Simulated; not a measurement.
# Tl4Zr2S6, r2SCAN: a self-consistent calculation at fixed positions

Program: an electronic-structure code (development build), plane waves with its own PAW datasets. The cell is a slab in vacuum. It was generated, and needn't be a real material.

## Input

Lengths are in Å, energies in eV and positions fractional. Keys for the starting density, mixing and convergence are left out.

```yaml
crystal:
  lattice:
    - [10.446555, 0.0, 0.0]
    - [0.802724, -9.140758, 0.0]
    - [0.0, 0.0, 10.509701]
  atoms:
    - { symbol: Tl, position: [0.658249, 0.959178, 0.038805] }
    - { symbol: Tl, position: [0.340298, 0.153218, 0.165255] }
    - { symbol: Tl, position: [0.969727, 0.400419, 0.282375] }
    - { symbol: Tl, position: [0.98219, 0.904603, 0.265774] }
    - { symbol: Zr, position: [0.340294, 0.67509, 0.14201] }
    - { symbol: Zr, position: [0.652756, 0.43198, 0.057023] }
    - { symbol: S, position: [0.176757, 0.910861, 0.059761] }
    - { symbol: S, position: [0.800178, 0.229001, 0.138176] }
    - { symbol: S, position: [0.77816, 0.638878, 0.157432] }
    - { symbol: S, position: [0.211447, 0.469768, 0.041676] }
    - { symbol: S, position: [0.517887, 0.428362, 0.246233] }
    - { symbol: S, position: [0.47758, 0.831919, 0.276459] }
kpoints:
  mp_grid: { grid: [2, 2, 1], shift: [0.5, 0.5, 0.0] }
magnetization:
  spin_polarized: false
scf:
  occupations: { method: fermi_dirac }
  lower_state_search: "off"
hamiltonian:
  pseudopotentials: { kind: paw }
  xc: r2scan
basis:
  ecutwfc: 500
```

## Result

- Free energy: -59661.6131 eV per cell, -4971.8011 eV per atom (its zero depends on the PAW datasets)
- Energy extrapolated to zero smearing: -59661.5469 eV per cell
- Valence electrons: 112
- k-points at the start of the run: 2
- Spin: not polarised

Electrons near each atom are the smooth valence density's integral over a sphere (radii in Å: Tl 1.40, Zr 1.40, S 1.32). The spheres may overlap, only waves up to 11 Å⁻¹ are summed, and the values aren't ionic charges.

| Atom | Electrons |
|---|---|
| Tl 1 | 11.10 |
| Tl 2 | 11.11 |
| Tl 3 | 11.11 |
| Tl 4 | 11.10 |
| Zr 5 | 9.62 |
| Zr 6 | 9.90 |
| S 7 | 5.13 |
| S 8 | 5.25 |
| S 9 | 5.13 |
| S 10 | 5.12 |
| S 11 | 5.21 |
| S 12 | 5.16 |

Long-wave Fourier components of the smooth valence density, as the integral over the cell of the density times exp(-iG·r), in electrons:

| h k l | d, Å | Re | Im |
|---|---|---|---|
| 0 0 1 | 10.510 | 48.5 | -74.1 |
| 1 0 0 | 10.406 | -5.95 | 3.29 |
| 0 1 0 | 9.141 | -2.05 | 1.35 |
| 1 0 1 | 7.395 | -16.0 | 1.39 |
| 1 0 -1 | 7.395 | -14.0 | 4.06 |
| 1 1 0 | 7.186 | 5.65 | -4.66 |
| 0 1 1 | 6.897 | 0.94 | 2.73 |
| 0 1 -1 | 6.897 | 0.02 | -2.46 |
| 1 -1 0 | 6.588 | -3.70 | -1.76 |
| 1 1 1 | 5.932 | -3.33 | -0.49 |
| 1 1 -1 | 5.932 | 11.6 | 7.57 |
| 1 -1 1 | 5.582 | -7.35 | -0.20 |
| 1 -1 -1 | 5.582 | 1.69 | -0.71 |
| 0 0 2 | 5.255 | -14.7 | -36.0 |

This state isn't known to be the ground state.
